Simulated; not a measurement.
# Cl2Am2O2, r2SCAN: a self-consistent calculation at fixed positions

Program: an electronic-structure code (development build), plane waves with its own PAW datasets. The cell is a known structure type with other elements put in, at an estimated volume. It was generated, and needn't be a real material.

## Input

Lengths are in Å, energies in eV and positions fractional. Keys for the starting density, mixing and convergence are left out.

```yaml
crystal:
  lattice:
    - [3.660171, 0.0, 0.0]
    - [0.0, 3.660171, 0.0]
    - [0.0, 0.0, 8.398957]
  atoms:
    - { symbol: Cl, position: [0.25, 0.25, 0.649] }
    - { symbol: Cl, position: [0.75, 0.75, 0.351] }
    - { symbol: Am, position: [0.25, 0.25, 0.206] }
    - { symbol: Am, position: [0.75, 0.75, 0.794] }
    - { symbol: O, position: [0.75, 0.25, 0.0] }
    - { symbol: O, position: [0.25, 0.75, 0.0] }
kpoints:
  mp_grid: { grid: [5, 5, 2], shift: [0.0, 0.0, 0.5] }
magnetization:
  spin_polarized: false
scf:
  occupations: { method: gaussian, width: 0.1066 }
  lower_state_search: standard
hamiltonian:
  pseudopotentials: { kind: paw }
  xc: r2scan
basis:
  ecutwfc: 500
```

## Result

- Free energy: -34546.5317 eV per cell, -5757.7553 eV per atom (its zero depends on the PAW datasets)
- Energy extrapolated to zero smearing: -34546.5237 eV per cell
- Valence electrons: 60
- k-points at the start of the run: 25 (the crystal's symmetry wasn't imposed)
- Spin: not polarised

Electrons near each atom are the smooth valence density's integral over a sphere (radii in Å: Cl 1.28, Am 1.40, O 0.95). The spheres may overlap, only waves up to 11 Å⁻¹ are summed, and the values aren't ionic charges.

| Atom | Electrons |
|---|---|
| Cl 1 | 6.32 |
| Cl 2 | 6.32 |
| Am 3 | 14.25 |
| Am 4 | 14.25 |
| O 5 | 5.58 |
| O 6 | 5.58 |

Long-wave Fourier components of the smooth valence density, as the integral over the cell of the density times exp(-iG·r), in electrons:

| h k l | d, Å | Re | Im |
|---|---|---|---|
| 0 0 1 | 8.399 | 12.5 | 0.00 |
| 0 0 2 | 4.199 | -11.8 | 0.00 |
| 0 1 1 | 3.355 | -12.0 | -0.01 |
| 0 1 -1 | 3.355 | 12.0 | 0.01 |
| 1 0 1 | 3.355 | -12.0 | 0.00 |
| 1 0 -1 | 3.355 | 12.0 | 0.00 |
| 0 0 3 | 2.800 | 3.08 | 0.00 |
| 0 1 2 | 2.759 | -14.0 | -0.01 |
| 0 1 -2 | 2.759 | 14.0 | 0.01 |
| 1 0 2 | 2.759 | -14.0 | 0.00 |
| 1 0 -2 | 2.759 | 14.0 | 0.00 |
| 1 1 0 | 2.588 | -11.8 | 0.01 |
| 1 -1 0 | 2.588 | 11.8 | 0.01 |
| 1 1 1 | 2.473 | 7.05 | 0.00 |

This state isn't known to be the ground state.
